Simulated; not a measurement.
# CsF, r2SCAN: a self-consistent calculation at fixed positions

Program: an electronic-structure code (development build), plane waves with its own PAW datasets. The cell matches entry 9008621 of the Crystallography Open Database, at 1.023 times its volume per atom.

## Input

Lengths are in Å, energies in eV and positions fractional. Keys for the starting density, mixing and convergence are left out.

```yaml
crystal:
  lattice:
    - [0.0, 3.026737, 3.026737]
    - [3.026737, 0.0, 3.026737]
    - [3.026737, 3.026737, 0.0]
  atoms:
    - { symbol: Cs, position: [0.0, 0.0, 0.0] }
    - { symbol: F, position: [0.5, 0.5, 0.5] }
kpoints:
  mp_grid: { grid: [5, 5, 5], shift: [0.0, 0.0, 0.0] }
magnetization:
  spin_polarized: false
scf:
  occupations: { method: gaussian, width: 0.2686 }
  lower_state_search: "off"
hamiltonian:
  pseudopotentials: { kind: paw }
  xc: r2scan
basis:
  ecutwfc: 500
```

## Result

- Free energy: -6498.4912 eV per cell, -3249.2456 eV per atom (its zero depends on the PAW datasets)
- Energy extrapolated to zero smearing: -6498.4912 eV per cell
- Valence electrons: 16
- k-points at the start of the run: 10
- Spin: not polarised

Electrons near each atom are the smooth valence density's integral over a sphere (radii in Å: Cs 1.40, F 0.96). The spheres may overlap, only waves up to 11 Å⁻¹ are summed, and the values aren't ionic charges.

| Atom | Electrons |
|---|---|
| Cs 1 | 6.69 |
| F 2 | 6.70 |

Long-wave Fourier components of the smooth valence density, as its integral over the cell times exp(-iG·r), in electrons:

| h k l | d, Å | Re | Im |
|---|---|---|---|
| 1 1 1 | 3.495 | -2.12 | 0.00 |
| 0 0 1 | 3.495 | -2.12 | 0.00 |
| 0 1 0 | 3.495 | -2.12 | 0.00 |
| 1 0 0 | 3.495 | -2.12 | 0.00 |
| 0 1 1 | 3.027 | 8.73 | 0.00 |
| 1 0 1 | 3.027 | 8.73 | 0.00 |
| 1 1 0 | 3.027 | 8.73 | 0.00 |
| 1 1 2 | 2.140 | 5.23 | 0.00 |
| 1 -1 0 | 2.140 | 5.23 | 0.00 |
| 0 1 -1 | 2.140 | 5.23 | 0.00 |
| 1 0 -1 | 2.140 | 5.23 | 0.00 |
| 1 2 1 | 2.140 | 5.23 | 0.00 |
| 2 1 1 | 2.140 | 5.23 | 0.00 |
| 0 2 1 | 1.825 | -3.34 | 0.00 |

This state isn't known to be the ground state.
